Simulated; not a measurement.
# O2La2S, a composed functional: a self-consistent calculation at fixed positions

Program: an electronic-structure code (development build), plane waves with its own PAW datasets. The cell is strained, with displaced atoms. It was generated, and needn't be a real material.

## Input

Lengths are in Å, energies in eV and positions fractional. Keys for the starting density, mixing and convergence are left out.

```yaml
crystal:
  lattice:
    - [4.019691, -0.002924, -0.000815]
    - [-2.012377, 3.480123, 0.014388]
    - [-0.001397, 0.027667, 6.884752]
  atoms:
    - { symbol: O, position: [0.714114, 0.332565, 0.687802] }
    - { symbol: O, position: [0.394047, 0.735054, 0.367207] }
    - { symbol: La, position: [0.630328, 0.30585, 0.269988] }
    - { symbol: La, position: [0.389077, 0.743326, 0.715724] }
    - { symbol: S, position: [0.98022, 0.024159, 0.992445] }
kpoints:
  mp_grid: { grid: [3, 3, 2], shift: [0, 0, 0] }
magnetization:
  spin_polarized: false
scf:
  occupations: { method: fermi_dirac, width: 0.1267 }
hamiltonian:
  pseudopotentials: { kind: paw }
  xc: { exchange: pbe, correlation: pbe, exx: { coeff: 0.115 } }
basis:
  ecutwfc: 420
```

## Result

The hybrid ran on the mesh above. Its free energy and density were then corrected to a 5×5×3 mesh, by adding the change that a PBE run showed between the two meshes.

- Free energy: -14550.0061 eV per cell, -2910.0012 eV per atom (its zero depends on the PAW datasets)
- Valence electrons: 40
- k-points at the start of the run: 10
- Spin: not polarised

Electrons near each atom are the smooth valence density's integral over a sphere (radii in Å: O 0.95, La 1.40, S 1.32). The spheres may overlap, only waves up to 11 Å⁻¹ are summed, and the values aren't ionic charges.

| Atom | Electrons |
|---|---|
| O 1 | 5.75 |
| O 2 | 5.75 |
| La 3 | 8.32 |
| La 4 | 8.46 |
| S 5 | 5.45 |

Long-wave Fourier components of the smooth valence density, as the integral over the cell of the density times exp(-iG·r), in electrons:

| h k l | d, Å | Re | Im |
|---|---|---|---|
| 0 0 1 | 6.885 | -3.70 | 1.25 |
| 1 -1 0 | 3.483 | -8.54 | 1.29 |
| 0 1 0 | 3.479 | -1.61 | 0.48 |
| 1 0 0 | 3.478 | -9.08 | 2.66 |
| 0 0 2 | 3.442 | -10.1 | 0.82 |
| 0 1 1 | 3.115 | 3.38 | -2.87 |
| 1 -1 -1 | 3.113 | 8.05 | 0.94 |
| 1 0 1 | 3.109 | 6.34 | 2.28 |
| 1 -1 1 | 3.102 | 5.38 | -2.75 |
| 1 0 -1 | 3.100 | 7.46 | -0.83 |
| 0 1 -1 | 3.095 | 5.17 | -1.97 |
| 0 1 2 | 2.457 | -0.37 | 2.72 |
| 1 -1 -2 | 2.454 | 10.1 | 1.94 |
| 1 0 2 | 2.451 | 10.0 | -4.46 |

This state isn't known to be the ground state.
